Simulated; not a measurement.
# BeSe, a composed functional: a self-consistent calculation at fixed positions

Program: an electronic-structure code (development build), plane waves with its own PAW datasets. The cell is strained, with displaced atoms. It was generated, and needn't be a real material.

## Input

Lengths are in Å, energies in eV and positions fractional. Keys for the starting density, mixing and convergence are left out.

```yaml
crystal:
  lattice:
    - [0.082666, 2.572404, 2.504899]
    - [2.519339, 0.066113, 2.521451]
    - [2.5385, 2.608118, 0.046953]
  atoms:
    - { symbol: Be, position: [0.984252, 0.002525, 0.977373] }
    - { symbol: Se, position: [0.237081, 0.236609, 0.276955] }
kpoints:
  mp_grid: { grid: [4, 4, 4], shift: [0, 0, 0] }
magnetization:
  spin_polarized: false
scf:
  occupations: { method: fermi_dirac }
hamiltonian:
  pseudopotentials: { kind: paw }
  xc:
    exchange: hjs_pbesol
    correlation: pbesol
    exx: { coeff: 0.216, omega: 0.256 }
basis:
  ecutwfc: 420
```

## Result

The hybrid ran on the mesh above. Its free energy and density were then corrected to a 6×6×6 mesh, by adding the change that a PBEsol run showed between the two meshes.

- Free energy: -5529.0602 eV per cell, -2764.5301 eV per atom (its zero depends on the PAW datasets)
- Valence electrons: 18
- k-points at the start of the run: 36
- Spin: not polarised

Electrons near each atom are the smooth valence density's integral over a sphere (radii in Å: Be 1.31, Se 1.40). The spheres may overlap, only waves up to 11 Å⁻¹ are summed, and the values aren't ionic charges.

| Atom | Electrons |
|---|---|
| Be 1 | 2.42 |
| Se 2 | 15.38 |

Long-wave Fourier components of the smooth valence density, as its integral over the cell times exp(-iG·r), in electrons:

| h k l | d, Å | Re | Im |
|---|---|---|---|
| 1 1 1 | 2.974 | 0.59 | 11.0 |
| 0 0 1 | 2.901 | -1.30 | -10.5 |
| 0 1 0 | 2.873 | 1.40 | -10.6 |
| 1 0 0 | 2.847 | 1.34 | -10.5 |
| 1 0 1 | 2.555 | -9.39 | 0.96 |
| 1 1 0 | 2.489 | -9.10 | -1.53 |
| 0 1 1 | 2.486 | -9.19 | 0.86 |
| 1 1 2 | 1.819 | 6.90 | -1.19 |
| 2 1 1 | 1.793 | 6.91 | 0.56 |
| 1 2 1 | 1.781 | 6.87 | 0.57 |
| 0 1 -1 | 1.773 | 6.56 | 1.70 |
| 1 -1 0 | 1.747 | 6.69 | -0.01 |
| 1 0 -1 | 1.737 | 6.39 | 1.65 |
| 2 1 2 | 1.560 | -0.66 | -5.81 |

This state isn't known to be the ground state.
